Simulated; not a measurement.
# FeSb, r2SCAN: a self-consistent calculation at fixed positions

Program: an electronic-structure code (development build), plane waves with its own PAW datasets. The cell is a known structure type with other elements put in, then strained and with its atoms displaced. It was generated, and needn't be a real material.

## Input

Lengths are in Å, energies in eV and positions fractional. Keys for the starting density, mixing and convergence are left out.

```yaml
crystal:
  lattice:
    - [0.053125, 2.958824, 2.992365]
    - [2.933553, 0.070145, 2.975345]
    - [2.972658, 2.980909, 0.03104]
  atoms:
    - { symbol: Fe, position: [0.978234, 0.055017, 0.951728] }
    - { symbol: Sb, position: [0.240244, 0.247351, 0.207951] }
kpoints:
  mp_grid: { grid: [5, 5, 5], shift: [0.5, 0.0, 0.5] }
magnetization:
  spin_polarized: false
scf:
  occupations: { method: fermi_dirac, width: 0.1434 }
  lower_state_search: "off"
hamiltonian:
  pseudopotentials: { kind: paw }
  xc: r2scan
basis:
  ecutwfc: 500
```

## Result

- Free energy: -10982.8094 eV per cell, -5491.4047 eV per atom (its zero depends on the PAW datasets)
- Energy extrapolated to zero smearing: -10982.7128 eV per cell
- Valence electrons: 31
- k-points at the start of the run: 63
- Spin: not polarised

Electrons near each atom are the smooth valence density's integral over a sphere (radii in Å: Fe 1.40, Sb 1.40). The spheres may overlap, only waves up to 11 Å⁻¹ are summed, and the values aren't ionic charges.

| Atom | Electrons |
|---|---|
| Fe 1 | 15.60 |
| Sb 2 | 13.23 |

Long-wave Fourier components of the smooth valence density, as its integral over the cell times exp(-iG·r), in electrons:

| h k l | d, Å | Re | Im |
|---|---|---|---|
| 1 1 1 | 3.458 | 8.94 | 10.5 |
| 0 0 1 | 3.410 | 14.2 | -5.79 |
| 1 0 0 | 3.375 | 12.6 | -8.02 |
| 0 1 0 | 3.349 | 11.6 | -13.8 |
| 1 1 0 | 2.968 | 2.38 | -3.03 |
| 1 0 1 | 2.933 | 1.98 | 2.03 |
| 0 1 1 | 2.925 | 2.93 | -2.88 |
| 1 1 2 | 2.105 | 13.2 | 6.95 |
| 2 1 1 | 2.103 | 14.3 | 4.45 |
| 1 2 1 | 2.088 | 14.3 | -0.02 |
| 1 0 -1 | 2.079 | 14.6 | -2.68 |
| 0 1 -1 | 2.070 | 12.9 | -6.78 |
| 1 -1 0 | 2.040 | 13.6 | 4.26 |
| 2 2 1 | 1.801 | 9.59 | -5.48 |

This state isn't known to be the ground state.
